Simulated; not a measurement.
# Se2Nd2, PBE +U: a self-consistent calculation at fixed positions

Program: an electronic-structure code (development build), plane waves with its own PAW datasets. The cell matches entry 1537356 of the Crystallography Open Database, at 1.008 times its volume per atom.

## Input

Lengths are in Å, energies in eV and positions fractional. Keys for the starting density, mixing and convergence are left out.

```yaml
crystal:
  lattice:
    - [2.94701102, 2.94701102, 5.89402204]
    - [-2.94701102, 2.94701102, 0.0]
    - [2.94701102, 2.94701102, 0.0]
  atoms:
    - { symbol: Se, position: [0.0, 0.5, 0.5] }
    - { symbol: Se, position: [0.5, 0.0, 0.5] }
    - { symbol: Nd, position: [0.0, 0.0, 0.0], spin: 3.0 }
    - { symbol: Nd, position: [0.5, 0.5, 0.0], spin: 3.0 }
kpoints:
  mp_grid: { grid: [3, 4, 5], shift: [0.5, 0.0, 0.5] }
magnetization:
  spin_polarized: true
scf:
  occupations: { method: fermi_dirac }
hamiltonian:
  pseudopotentials: { kind: paw }
  xc: pbe
  hubbard:
    projectors: all-electron-ortho-atomic
    sites: [{ species: Nd, l: f, u: 5.61, j: 0.51 }]
basis:
  ecutwfc: 420
```

## Result

- Free energy: -25607.5858 eV per cell, -6401.8965 eV per atom (its zero depends on the PAW datasets)
- Energy extrapolated to zero smearing: -25607.5465 eV per cell
- Valence electrons: 60
- k-points at the start of the run: 31 (the crystal's symmetry wasn't imposed)
- Spin: collinear
- Total spin moment of the cell: about 6.4 μB

Electrons near each atom are the smooth valence density's integral over a sphere (radii in Å: Se 1.40, Nd 1.40). The spheres may overlap, only waves up to 11 Å⁻¹ are summed, and the values aren't ionic charges. The spin moments are the program's own, from other spheres that don't overlap.

| Atom | Electrons | Spin moment, μB |
|---|---|---|
| Se 1 | 15.21 | -0.02 |
| Se 2 | 15.21 | -0.02 |
| Nd 3 | 11.54 | 3.07 |
| Nd 4 | 11.54 | 3.07 |

Long-wave Fourier components of the smooth valence density, as its integral over the cell times exp(-iG·r), in electrons:

| h k l | d, Å | Re | Im |
|---|---|---|---|
| 0 0 1 | 3.403 | -8.54 | 0.00 |
| 1 1 0 | 3.403 | -8.54 | 0.00 |
| 1 -1 0 | 3.403 | -8.54 | 0.00 |
| 2 0 1 | 3.403 | -8.53 | 0.00 |
| 1 1 1 | 2.947 | 34.2 | 0.00 |
| 1 -1 1 | 2.947 | 34.2 | 0.00 |
| 2 0 0 | 2.947 | 34.3 | 0.00 |
| 0 2 0 | 2.084 | 23.1 | 0.00 |
| 1 1 -1 | 2.084 | 23.1 | 0.00 |
| 1 -1 -1 | 2.084 | 23.1 | 0.00 |
| 2 0 2 | 2.084 | 23.1 | 0.00 |
| 3 1 1 | 2.084 | 23.1 | 0.00 |
| 3 -1 1 | 2.084 | 23.1 | 0.00 |
| 0 2 1 | 1.777 | -9.20 | 0.00 |

This state isn't known to be the ground state. An open f shell has many self-consistent states, and a run often ends in a higher one.
